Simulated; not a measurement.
# Ag2Ge2Ca, HSE06: a self-consistent calculation at fixed positions

Program: an electronic-structure code (development build), plane waves with its own PAW datasets. The cell matches entry 7209366 of the Crystallography Open Database, at 0.991 times its volume per atom.

## Input

Lengths are in Å, energies in eV and positions fractional. Keys for the starting density, mixing and convergence are left out.

```yaml
crystal:
  lattice:
    - [0.0, 4.316629, 0.0]
    - [4.316629, 0.0, 0.0]
    - [2.158315, 2.158315, -5.448124]
  atoms:
    - { symbol: Ag, position: [0.75, 0.25, 0.5] }
    - { symbol: Ag, position: [0.25, 0.75, 0.5] }
    - { symbol: Ge, position: [0.389, 0.389, 0.222] }
    - { symbol: Ge, position: [0.611, 0.611, 0.778] }
    - { symbol: Ca, position: [0.0, 0.0, 0.0] }
kpoints:
  mp_grid: { grid: [3, 3, 2], shift: [0, 0, 0] }
magnetization:
  spin_polarized: false
scf:
  occupations: { method: methfessel_paxton, width: 0.0647 }
hamiltonian:
  pseudopotentials: { kind: paw }
  xc: hse06
basis:
  ecutwfc: 420
```

## Result

The hybrid ran on the mesh above. Its free energy and density were then corrected to a 5×5×4 mesh, by adding the change that a PBE run showed between the two meshes.

- Free energy: -25598.4469 eV per cell, -5119.6894 eV per atom (its zero depends on the PAW datasets)
- Valence electrons: 76
- k-points at the start of the run: 8
- Spin: not polarised

Electrons near each atom are the smooth valence density's integral over a sphere (radii in Å: Ag 1.40, Ge 1.40, Ca 1.40). The spheres may overlap, only waves up to 11 Å⁻¹ are summed, and the values aren't ionic charges.

| Atom | Electrons |
|---|---|
| Ag 1 | 18.21 |
| Ag 2 | 18.21 |
| Ge 3 | 13.08 |
| Ge 4 | 13.08 |
| Ca 5 | 8.37 |

Long-wave Fourier components of the smooth valence density, as its integral over the cell times exp(-iG·r), in electrons:

| h k l | d, Å | Re | Im |
|---|---|---|---|
| 0 0 1 | 5.448 | -20.9 | 0.00 |
| 0 1 0 | 4.013 | -10.3 | 0.00 |
| 0 1 1 | 4.013 | -10.3 | 0.00 |
| 1 0 0 | 4.013 | -10.3 | 0.00 |
| 1 0 1 | 4.013 | -10.3 | 0.00 |
| 1 1 1 | 3.052 | -0.49 | 0.00 |
| 1 -1 0 | 3.052 | -0.53 | 0.00 |
| 0 1 2 | 2.779 | 14.4 | 0.00 |
| 0 1 -1 | 2.779 | 14.4 | 0.00 |
| 1 0 -1 | 2.779 | 14.4 | 0.00 |
| 1 0 2 | 2.779 | 14.4 | 0.00 |
| 0 0 2 | 2.724 | 11.4 | 0.00 |
| 1 1 0 | 2.663 | 31.1 | 0.00 |
| 1 -1 1 | 2.663 | 31.1 | 0.00 |

This state isn't known to be the ground state.
